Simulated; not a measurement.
# K4Ag2Sb2, PBE: a self-consistent calculation at fixed positions

Program: an electronic-structure code (development build), plane waves with its own PAW datasets. The cell is a known structure type with other elements put in, then strained and with its atoms displaced. It was generated, and needn't be a real material.

## Input

Lengths are in Å, energies in eV and positions fractional. Keys for the starting density, mixing and convergence are left out.

```yaml
crystal:
  lattice:
    - [5.262624, 4.2572, 0.054674]
    - [5.391742, -4.409011, -0.055912]
    - [0.00077, -0.080781, -6.321999]
  atoms:
    - { symbol: K, position: [0.700435, 0.980768, 0.763353] }
    - { symbol: K, position: [0.322707, 0.010357, 0.259687] }
    - { symbol: K, position: [0.997231, 0.664908, 0.252661] }
    - { symbol: K, position: [0.991146, 0.331297, 0.750677] }
    - { symbol: Ag, position: [0.488833, 0.521722, 0.011498] }
    - { symbol: Ag, position: [0.533407, 0.476015, 0.518478] }
    - { symbol: Sb, position: [0.228456, 0.794365, 0.74455] }
    - { symbol: Sb, position: [0.807302, 0.223908, 0.204999] }
kpoints:
  mp_grid: { grid: [3, 3, 3], shift: [0.5, 0.0, 0.5] }
magnetization:
  spin_polarized: false
scf:
  occupations: { method: fermi_dirac, width: 0.021 }
  lower_state_search: "off"
hamiltonian:
  pseudopotentials: { kind: paw }
  xc: pbe
basis:
  ecutwfc: 420
```

## Result

- Free energy: -34303.8283 eV per cell, -4287.9785 eV per atom (its zero depends on the PAW datasets)
- Energy extrapolated to zero smearing: -34303.8283 eV per cell
- Valence electrons: 104
- k-points at the start of the run: 14
- Spin: not polarised

Electrons near each atom are the smooth valence density's integral over a sphere (radii in Å: K 1.40, Ag 1.40, Sb 1.40). The spheres may overlap, only waves up to 11 Å⁻¹ are summed, and the values aren't ionic charges.

| Atom | Electrons |
|---|---|
| K 1 | 7.84 |
| K 2 | 7.83 |
| K 3 | 7.83 |
| K 4 | 7.85 |
| Ag 5 | 17.94 |
| Ag 6 | 17.89 |
| Sb 7 | 13.07 |
| Sb 8 | 13.08 |

Long-wave Fourier components of the smooth valence density, as the integral over the cell of the density times exp(-iG·r), in electrons:

| h k l | d, Å | Re | Im |
|---|---|---|---|
| 0 1 0 | 6.818 | -20.9 | -0.26 |
| 1 0 0 | 6.626 | -18.2 | 2.64 |
| 0 0 1 | 6.321 | 3.40 | 1.25 |
| 1 1 0 | 5.325 | 44.4 | -6.36 |
| 0 1 1 | 4.682 | -11.4 | 1.64 |
| 1 0 -1 | 4.619 | -8.66 | 2.19 |
| 0 1 -1 | 4.590 | 12.3 | 0.03 |
| 1 0 1 | 4.529 | 9.86 | -2.17 |
| 1 -1 0 | 4.331 | -1.42 | -0.94 |
| 1 1 -1 | 4.073 | 3.29 | -2.16 |
| 1 1 1 | 4.072 | 2.09 | 2.25 |
| 1 -1 -1 | 3.616 | 9.72 | 9.81 |
| 1 -1 1 | 3.531 | -12.4 | 10.8 |
| 0 2 0 | 3.409 | 14.2 | 2.90 |

This state isn't known to be the ground state.
